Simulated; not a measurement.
# PEr, r2SCAN: a self-consistent calculation at fixed positions

Program: an electronic-structure code (development build), plane waves with its own PAW datasets. The cell is a known structure type with other elements put in, at an estimated volume. It was generated, and needn't be a real material.

## Input

Lengths are in Å, energies in eV and positions fractional. Keys for the starting density, mixing and convergence are left out.

```yaml
crystal:
  lattice:
    - [0.0, 2.808726, 2.808726]
    - [2.808726, 0.0, 2.808726]
    - [2.808726, 2.808726, 0.0]
  atoms:
    - { symbol: P, position: [0.5, 0.5, 0.5] }
    - { symbol: Er, position: [0.0, 0.0, 0.0] }
kpoints:
  mp_grid: { grid: [6, 6, 6], shift: [0.0, 0.0, 0.0] }
magnetization:
  spin_polarized: false
scf:
  occupations: { method: fermi_dirac }
  lower_state_search: standard
hamiltonian:
  pseudopotentials: { kind: paw }
  xc: r2scan
basis:
  ecutwfc: 500
```

## Result

- Free energy: -12858.9259 eV per cell, -6429.4630 eV per atom (its zero depends on the PAW datasets)
- Energy extrapolated to zero smearing: -12858.7441 eV per cell
- Valence electrons: 27
- k-points at the start of the run: 112 (the crystal's symmetry wasn't imposed)
- Spin: not polarised

Electrons near each atom are the smooth valence density's integral over a sphere (radii in Å: P 1.39, Er 1.40). The spheres may overlap, only waves up to 11 Å⁻¹ are summed, and the values aren't ionic charges.

| Atom | Electrons |
|---|---|
| P 1 | 4.64 |
| Er 2 | 19.96 |

Long-wave Fourier components of the smooth valence density, as its integral over the cell times exp(-iG·r), in electrons:

| h k l | d, Å | Re | Im |
|---|---|---|---|
| 0 0 1 | 3.243 | 13.0 | 0.00 |
| 0 1 0 | 3.243 | 13.0 | 0.00 |
| 1 0 0 | 3.243 | 13.0 | 0.00 |
| 1 1 1 | 3.243 | 13.0 | 0.00 |
| 0 1 1 | 2.809 | 15.4 | 0.00 |
| 1 0 1 | 2.809 | 15.4 | 0.00 |
| 1 1 0 | 2.809 | 15.4 | 0.00 |
| 0 1 -1 | 1.986 | 10.4 | 0.00 |
| 1 0 -1 | 1.986 | 10.4 | 0.00 |
| 1 1 2 | 1.986 | 10.4 | 0.00 |
| 1 2 1 | 1.986 | 10.4 | 0.00 |
| 1 -1 0 | 1.986 | 10.4 | 0.00 |
| 2 1 1 | 1.986 | 10.4 | 0.00 |
| 0 1 2 | 1.694 | 8.31 | 0.00 |

This state isn't known to be the ground state.
